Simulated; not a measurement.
# HgSc, r2SCAN: a self-consistent calculation at fixed positions

Program: an electronic-structure code (development build), plane waves with its own PAW datasets. The cell is a known structure type with other elements put in, at an estimated volume. It was generated, and needn't be a real material.

## Input

Lengths are in Å, energies in eV and positions fractional. Keys for the starting density, mixing and convergence are left out.

```yaml
crystal:
  lattice:
    - [3.497611, 0.0, 0.0]
    - [0.0, 3.497611, 0.0]
    - [0.0, 0.0, 3.497611]
  atoms:
    - { symbol: Hg, position: [0.0, 0.0, 0.0] }
    - { symbol: Sc, position: [0.5, 0.5, 0.5] }
kpoints:
  mp_grid: { grid: [5, 5, 5], shift: [0.5, 0.5, 0.5] }
magnetization:
  spin_polarized: false
scf:
  occupations: { method: fermi_dirac }
  lower_state_search: "off"
hamiltonian:
  pseudopotentials: { kind: paw }
  xc: r2scan
basis:
  ecutwfc: 500
```

## Result

- Free energy: -15969.4575 eV per cell, -7984.7287 eV per atom (its zero depends on the PAW datasets)
- Energy extrapolated to zero smearing: -15969.4368 eV per cell
- Valence electrons: 31
- k-points at the start of the run: 10
- Spin: not polarised

Electrons near each atom are the smooth valence density's integral over a sphere (radii in Å: Hg 1.40, Sc 1.40). The spheres may overlap, only waves up to 11 Å⁻¹ are summed, and the values aren't ionic charges.

| Atom | Electrons |
|---|---|
| Hg 1 | 18.77 |
| Sc 2 | 9.39 |

Long-wave Fourier components of the smooth valence density, as its integral over the cell times exp(-iG·r), in electrons:

| h k l | d, Å | Re | Im |
|---|---|---|---|
| 0 0 1 | 3.498 | 7.01 | 0.00 |
| 0 1 0 | 3.498 | 7.01 | 0.00 |
| 1 0 0 | 3.498 | 7.01 | 0.00 |
| 0 1 1 | 2.473 | 15.5 | 0.00 |
| 0 1 -1 | 2.473 | 15.5 | 0.00 |
| 1 0 1 | 2.473 | 15.5 | 0.00 |
| 1 0 -1 | 2.473 | 15.5 | 0.00 |
| 1 1 0 | 2.473 | 15.5 | 0.00 |
| 1 -1 0 | 2.473 | 15.5 | 0.00 |
| 1 1 1 | 2.019 | 3.59 | 0.00 |
| 1 1 -1 | 2.019 | 3.59 | 0.00 |
| 1 -1 1 | 2.019 | 3.59 | 0.00 |
| 1 -1 -1 | 2.019 | 3.59 | 0.00 |
| 0 0 2 | 1.749 | 9.36 | 0.00 |

This state isn't known to be the ground state.
